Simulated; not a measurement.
# PdBr3, r2SCAN: a self-consistent calculation at fixed positions

Program: an electronic-structure code (development build), plane waves with its own PAW datasets. The system is an isolated atom, molecule or cluster in a periodic box.

## Input

Lengths are in Å, energies in eV and positions fractional. Keys for the starting density, mixing and convergence are left out.

```yaml
crystal:
  lattice:
    - [8.808352, 0.0, 0.0]
    - [0.0, 9.408896, 0.0]
    - [0.0, 0.0, 11.528055]
  atoms:
    - { symbol: Pd, position: [0.5715501, 0.431875752, 0.49357298] }
    - { symbol: Br, position: [0.531968134, 0.373216388, 0.304609417] }
    - { symbol: Br, position: [0.601338128, 0.48644223, 0.695390583] }
    - { symbol: Br, position: [0.398661872, 0.626783612, 0.485088251] }
kpoints:
  mp_grid: { grid: [1, 1, 1], shift: [0.0, 0.0, 0.0] }
magnetization:
  spin_polarized: false
scf:
  occupations: { method: fermi_dirac }
  lower_state_search: "off"
hamiltonian:
  pseudopotentials: { kind: paw }
  xc: r2scan
basis:
  ecutwfc: 500
```

## Result

- Free energy: -15363.5005 eV per cell, -3840.8751 eV per atom (its zero depends on the PAW datasets)
- Energy extrapolated to zero smearing: -15363.3754 eV per cell
- Valence electrons: 39
- k-points at the start of the run: 1
- Spin: not polarised

Electrons near each atom are the smooth valence density's integral over a sphere (radii in Å: Pd 1.40, Br 1.40). The spheres may overlap, only waves up to 11 Å⁻¹ are summed, and the values aren't ionic charges.

| Atom | Electrons |
|---|---|
| Pd 1 | 17.27 |
| Br 2 | 6.10 |
| Br 3 | 6.01 |
| Br 4 | 6.00 |

Long-wave Fourier components of the smooth valence density, as its integral over the cell times exp(-iG·r), in electrons:

| h k l | d, Å | Re | Im |
|---|---|---|---|
| 0 0 1 | 11.528 | -28.3 | -1.30 |
| 0 1 0 | 9.409 | -30.8 | -7.52 |
| 1 0 0 | 8.808 | -31.6 | 8.53 |
| 0 1 1 | 7.289 | 19.2 | 3.40 |
| 0 1 -1 | 7.289 | 26.0 | 4.79 |
| 1 0 1 | 6.999 | 20.8 | -3.09 |
| 1 0 -1 | 6.999 | 25.3 | -7.14 |
| 1 1 0 | 6.430 | 31.4 | -1.05 |
| 1 -1 0 | 6.430 | 18.6 | -15.2 |
| 0 0 2 | 5.764 | 12.4 | 2.29 |
| 1 1 1 | 5.616 | -18.4 | 0.12 |
| 1 1 -1 | 5.616 | -29.3 | 2.12 |
| 1 -1 1 | 5.616 | -14.1 | 9.86 |
| 1 -1 -1 | 5.616 | -12.3 | 8.70 |

This state isn't known to be the ground state.
